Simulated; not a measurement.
# Ir2P, PBEsol with spin-orbit coupling: a self-consistent calculation at fixed positions

Program: an electronic-structure code (development build), plane waves with its own PAW datasets. The cell matches entry 1011371 of the Crystallography Open Database, at 1.049 times its volume per atom.

## Input

Lengths are in Å, energies in eV and positions fractional. Keys for the starting density, mixing and convergence are left out.

```yaml
crystal:
  lattice:
    - [0.0, 2.81190652, 2.81190652]
    - [2.81190652, 0.0, 2.81190652]
    - [2.81190652, 2.81190652, 0.0]
  atoms:
    - { symbol: Ir, position: [0.25, 0.25, 0.25], spin: 1, spin_axis: [0.70711, 0.70711, 0.0] }
    - { symbol: Ir, position: [0.75, 0.75, 0.75], spin: 1, spin_axis: [0.70711, 0.70711, 0.0] }
    - { symbol: P, position: [0.0, 0.0, 0.0] }
kpoints:
  mp_grid: { grid: [6, 6, 6], shift: [0.0, 0.0, 0.0] }
magnetization:
  noncollinear: true
  spin_orbit: true
scf:
  occupations: { method: fermi_dirac }
hamiltonian:
  pseudopotentials: { kind: paw_fr }
  xc: pbesol
basis:
  ecutwfc: 420
```

## Result

- Free energy: -24401.7312 eV per cell, -8133.9104 eV per atom (its zero depends on the PAW datasets)
- Energy extrapolated to zero smearing: -24401.7101 eV per cell
- Valence electrons: 39
- k-points at the start of the run: 46
- Spin: spinor wavefunctions, with every site's spin moment under 0.01 μB

Electrons near each atom are the smooth valence density's integral over a sphere (radii in Å: Ir 1.40, P 1.39). The spheres may overlap, only waves up to 11 Å⁻¹ are summed, and the values aren't ionic charges.

| Atom | Electrons |
|---|---|
| Ir 1 | 16.22 |
| Ir 2 | 16.22 |
| P 3 | 5.51 |

Long-wave Fourier components of the smooth valence density, as its integral over the cell times exp(-iG·r), in electrons:

| h k l | d, Å | Re | Im |
|---|---|---|---|
| 0 0 1 | 3.247 | 1.98 | 0.00 |
| 0 1 0 | 3.247 | 1.98 | 0.00 |
| 1 0 0 | 3.247 | 1.98 | 0.00 |
| 1 1 1 | 3.247 | 1.98 | 0.00 |
| 0 1 1 | 2.812 | -17.1 | 0.00 |
| 1 0 1 | 2.812 | -17.1 | 0.00 |
| 1 1 0 | 2.812 | -17.1 | 0.00 |
| 1 2 1 | 1.988 | 11.5 | 0.00 |
| 2 1 1 | 1.988 | 11.5 | 0.00 |
| 0 1 -1 | 1.988 | 11.5 | 0.00 |
| 1 0 -1 | 1.988 | 11.5 | 0.00 |
| 1 1 2 | 1.988 | 11.5 | 0.00 |
| 1 -1 0 | 1.988 | 11.5 | 0.00 |
| 0 1 2 | 1.696 | -0.16 | 0.00 |

This state isn't known to be the ground state.
